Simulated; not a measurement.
# PbTiO3, a composed functional: a self-consistent calculation at fixed positions

Program: an electronic-structure code (development build), plane waves with its own PAW datasets. The cell matches entry 2107530 of the Crystallography Open Database, at 1.039 times its volume per atom.

## Input

Lengths are in Å, energies in eV and positions fractional. Keys for the starting density, mixing and convergence are left out.

```yaml
crystal:
  lattice:
    - [4.0142313, 0.0, 0.0]
    - [0.0, 4.0142313, 0.0]
    - [0.0, 0.0, 4.0142313]
  atoms:
    - { symbol: Pb, position: [0.0, 0.0, 0.0], spin: 0.0 }
    - { symbol: Ti, position: [0.5, 0.5, 0.5], spin: 1.0 }
    - { symbol: O, position: [0.0, 0.5, 0.5], spin: 0.0 }
    - { symbol: O, position: [0.5, 0.0, 0.5], spin: 0.0 }
    - { symbol: O, position: [0.5, 0.5, 0.0], spin: 0.0 }
kpoints:
  mp_grid: { grid: [3, 3, 3], shift: [0, 0, 0] }
magnetization:
  spin_polarized: true
scf:
  occupations: { method: fermi_dirac }
hamiltonian:
  pseudopotentials: { kind: paw }
  xc:
    exchange: pbe
    correlation: pbe
    exx: { coeff: 0.414, omega: 0.161 }
basis:
  ecutwfc: 420
```

## Result

The hybrid ran on the mesh above. Its free energy and density were then corrected to a 5×5×5 mesh, by adding the change that a PBE run showed between the two meshes.

- Free energy: -16116.4693 eV per cell, -3223.2939 eV per atom (its zero depends on the PAW datasets)
- Valence electrons: 44
- k-points at the start of the run: 4
- Spin: collinear, with every site's spin moment under 0.01 μB

Electrons near each atom are the smooth valence density's integral over a sphere (radii in Å: Pb 1.40, Ti 1.40, O 0.95). The spheres may overlap, only waves up to 11 Å⁻¹ are summed, and the values aren't ionic charges.

| Atom | Electrons |
|---|---|
| Pb 1 | 11.69 |
| Ti 2 | 11.42 |
| O 3 | 5.73 |
| O 4 | 5.73 |
| O 5 | 5.73 |

Long-wave Fourier components of the smooth valence density, as its integral over the cell times exp(-iG·r), in electrons:

| h k l | d, Å | Re | Im |
|---|---|---|---|
| 0 0 1 | 4.014 | -4.29 | 0.00 |
| 0 1 0 | 4.014 | -4.29 | 0.00 |
| 1 0 0 | 4.014 | -4.29 | 0.00 |
| 0 1 1 | 2.838 | 9.33 | 0.00 |
| 0 1 -1 | 2.838 | 9.33 | 0.00 |
| 1 0 1 | 2.838 | 9.33 | 0.00 |
| 1 0 -1 | 2.838 | 9.33 | 0.00 |
| 1 1 0 | 2.838 | 9.33 | 0.00 |
| 1 -1 0 | 2.838 | 9.33 | 0.00 |
| 1 1 1 | 2.318 | 10.9 | 0.00 |
| 1 1 -1 | 2.318 | 10.9 | 0.00 |
| 1 -1 1 | 2.318 | 10.9 | 0.00 |
| 1 -1 -1 | 2.318 | 10.9 | 0.00 |
| 0 0 2 | 2.007 | 18.2 | 0.00 |

This state isn't known to be the ground state.
